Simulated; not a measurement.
# RhFe, a composed functional: a self-consistent calculation at fixed positions

Program: an electronic-structure code (development build), plane waves with its own PAW datasets. The cell is strained, with displaced atoms. It was generated, and needn't be a real material.

## Input

Lengths are in Å, energies in eV and positions fractional. Keys for the starting density, mixing and convergence are left out.

```yaml
crystal:
  lattice:
    - [3.016463, -0.003083, 0.015457]
    - [-0.003083, 2.962062, -0.017063]
    - [0.015457, -0.017063, 2.903818]
  atoms:
    - { symbol: Rh, position: [0.565152, 0.534622, 0.620735], spin: 1.0 }
    - { symbol: Fe, position: [0.011477, 0.907461, 0.998444], spin: 4.0 }
kpoints:
  mp_grid: { grid: [6, 6, 6], shift: [0, 0, 0] }
magnetization:
  spin_polarized: true
scf:
  occupations: { method: fermi_dirac }
hamiltonian:
  pseudopotentials: { kind: paw }
  xc:
    exchange: hjs_pbesol
    correlation: pbesol
    exx: { coeff: 0.342, omega: 0.215 }
basis:
  ecutwfc: 420
```

## Result

- Free energy: -10824.6500 eV per cell, -5412.3250 eV per atom (its zero depends on the PAW datasets)
- Energy extrapolated to zero smearing: -10824.6413 eV per cell
- Valence electrons: 33
- k-points at the start of the run: 112
- Spin: collinear
- Total spin moment of the cell: about 4.5 μB

Electrons near each atom are the smooth valence density's integral over a sphere (radii in Å: Rh 1.40, Fe 1.40). The spheres may overlap, only waves up to 11 Å⁻¹ are summed, and the values aren't ionic charges. The spin moments are the program's own, from other spheres that don't overlap.

| Atom | Electrons | Spin moment, μB |
|---|---|---|
| Rh 1 | 16.88 | 0.89 |
| Fe 2 | 16.28 | 3.46 |

Long-wave Fourier components of the smooth valence density, as the integral over the cell of the density times exp(-iG·r), in electrons:

| h k l | d, Å | Re | Im |
|---|---|---|---|
| 1 0 0 | 3.016 | 1.42 | 3.50 |
| 0 1 0 | 2.962 | -0.99 | 8.54 |
| 0 0 1 | 2.904 | 3.55 | 7.35 |
| 1 -1 0 | 2.115 | 14.1 | -6.73 |
| 1 1 0 | 2.111 | 13.4 | 0.03 |
| 1 0 1 | 2.103 | 11.5 | -7.12 |
| 0 1 -1 | 2.086 | 13.4 | 8.38 |
| 1 0 -1 | 2.081 | 15.3 | 1.70 |
| 0 1 1 | 2.062 | 10.9 | -1.00 |
| 1 -1 1 | 1.723 | 2.75 | -0.14 |
| 1 1 -1 | 1.708 | 1.24 | 2.74 |
| 1 1 1 | 1.707 | 5.16 | 8.43 |
| 1 -1 -1 | 1.697 | 1.35 | -6.97 |
| 2 0 0 | 1.508 | 8.46 | -3.61 |

This state isn't known to be the ground state.
